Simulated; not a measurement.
# Si4Ir4Lu2, PBEsol: a self-consistent calculation at fixed positions

Program: an electronic-structure code (development build), plane waves with its own PAW datasets. The cell is a known structure type with other elements put in, at an estimated volume. It was generated, and needn't be a real material.

## Input

Lengths are in Å, energies in eV and positions fractional. Keys for the starting density, mixing and convergence are left out.

```yaml
crystal:
  lattice:
    - [0.0, 4.970698, 3.124439]
    - [0.0, -4.970698, 3.124439]
    - [5.772976, 0.0, -3.124439]
  atoms:
    - { symbol: Si, position: [0.694, 0.806, 0.25] }
    - { symbol: Si, position: [0.056, 0.444, 0.25] }
    - { symbol: Si, position: [0.306, 0.194, 0.75] }
    - { symbol: Si, position: [0.944, 0.556, 0.75] }
    - { symbol: Ir, position: [0.74713, 0.49713, 0.99426] }
    - { symbol: Ir, position: [0.00287, 0.75287, 0.50574] }
    - { symbol: Ir, position: [0.25287, 0.50287, 0.00574] }
    - { symbol: Ir, position: [0.99713, 0.24713, 0.49426] }
    - { symbol: Lu, position: [0.375, 0.125, 0.25] }
    - { symbol: Lu, position: [0.625, 0.875, 0.75] }
kpoints:
  mp_grid: { grid: [4, 4, 3], shift: [0.0, 0.0, 0.0] }
magnetization:
  spin_polarized: false
scf:
  occupations: { method: fermi_dirac }
  lower_state_search: "off"
hamiltonian:
  pseudopotentials: { kind: paw }
  xc: pbesol
basis:
  ecutwfc: 420
```

## Result

- Free energy: -78911.9295 eV per cell, -7891.1930 eV per atom (its zero depends on the PAW datasets)
- Energy extrapolated to zero smearing: -78911.8367 eV per cell
- Valence electrons: 134
- k-points at the start of the run: 17
- Spin: not polarised

Electrons near each atom are the smooth valence density's integral over a sphere (radii in Å: Si 1.40, Ir 1.40, Lu 1.40). The spheres may overlap, only waves up to 11 Å⁻¹ are summed, and the values aren't ionic charges.

| Atom | Electrons |
|---|---|
| Si 1 | 4.44 |
| Si 2 | 4.44 |
| Si 3 | 4.44 |
| Si 4 | 4.44 |
| Ir 5 | 16.51 |
| Ir 6 | 16.51 |
| Ir 7 | 16.51 |
| Ir 8 | 16.51 |
| Lu 9 | 22.68 |
| Lu 10 | 22.68 |

Long-wave Fourier components of the smooth valence density, as its integral over the cell times exp(-iG·r), in electrons:

| h k l | d, Å | Re | Im |
|---|---|---|---|
| 0 1 0 | 4.810 | -0.04 | 0.00 |
| 0 1 -1 | 4.810 | -0.03 | 0.00 |
| 1 0 0 | 4.810 | 0.04 | 0.00 |
| 1 0 -1 | 4.810 | -0.03 | 0.00 |
| 1 -1 1 | 3.767 | -31.9 | 0.00 |
| 1 -1 -1 | 3.767 | 31.9 | 0.00 |
| 0 1 1 | 3.112 | -45.2 | 0.00 |
| 0 1 -2 | 3.112 | -45.1 | 0.00 |
| 1 0 1 | 3.112 | -45.2 | 0.00 |
| 1 0 -2 | 3.112 | 45.1 | 0.00 |
| 0 0 2 | 2.886 | 0.75 | 0.00 |
| 1 -2 0 | 2.838 | 7.19 | 0.00 |
| 1 -2 1 | 2.838 | -7.19 | 0.00 |
| 2 -1 0 | 2.838 | -7.19 | 0.00 |

This state isn't known to be the ground state.
